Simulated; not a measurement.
# Ga2Cu, PBE0: a self-consistent calculation at fixed positions

Program: an electronic-structure code (development build), plane waves with its own PAW datasets. The cell is strained, with displaced atoms. It was generated, and needn't be a real material.

## Input

Lengths are in Å, energies in eV and positions fractional. Keys for the starting density, mixing and convergence are left out.

```yaml
crystal:
  lattice:
    - [2.703128, 0.063142, 0.032656]
    - [0.063142, 2.808057, 0.021718]
    - [0.067378, 0.04481, 5.735073]
  atoms:
    - { symbol: Ga, position: [0.557116, 0.50594, 0.32898] }
    - { symbol: Ga, position: [0.522264, 0.467453, 0.700479] }
    - { symbol: Cu, position: [0.982991, 0.986982, 0.023113] }
kpoints:
  mp_grid: { grid: [5, 5, 2], shift: [0, 0, 0] }
magnetization:
  spin_polarized: false
scf:
  occupations: { method: gaussian, width: 0.0101 }
hamiltonian:
  pseudopotentials: { kind: paw }
  xc: pbe0
basis:
  ecutwfc: 420
```

## Result

The hybrid ran on the mesh above. Its free energy and density were then corrected to a 7×6×3 mesh, by adding the change that a PBE run showed between the two meshes.

- Free energy: -14190.8513 eV per cell, -4730.2838 eV per atom (its zero depends on the PAW datasets)
- Valence electrons: 45
- k-points at the start of the run: 26
- Spin: not polarised

Electrons near each atom are the smooth valence density's integral over a sphere (radii in Å: Ga 1.40, Cu 1.40). The spheres may overlap, only waves up to 11 Å⁻¹ are summed, and the values aren't ionic charges.

| Atom | Electrons |
|---|---|
| Ga 1 | 12.38 |
| Ga 2 | 12.32 |
| Cu 3 | 18.72 |

Long-wave Fourier components of the smooth valence density, as its integral over the cell times exp(-iG·r), in electrons:

| h k l | d, Å | Re | Im |
|---|---|---|---|
| 0 0 1 | 5.733 | 8.31 | -1.70 |
| 0 0 2 | 2.867 | 1.75 | -1.87 |
| 0 1 0 | 2.806 | -3.22 | -0.30 |
| 1 0 0 | 2.700 | -2.66 | 5.70 |
| 0 1 1 | 2.535 | 21.7 | -0.93 |
| 0 1 -1 | 2.506 | 17.5 | 3.80 |
| 1 0 1 | 2.465 | 20.7 | -3.16 |
| 1 0 -1 | 2.421 | 17.2 | 2.54 |
| 0 1 2 | 2.020 | 19.5 | -3.22 |
| 1 1 0 | 1.992 | 24.5 | -0.09 |
| 0 1 -2 | 1.990 | 20.8 | 6.93 |
| 1 0 2 | 1.989 | 18.7 | -5.58 |
| 1 0 -2 | 1.943 | 20.5 | 3.63 |
| 0 0 3 | 1.911 | 21.9 | -8.03 |

This state isn't known to be the ground state.
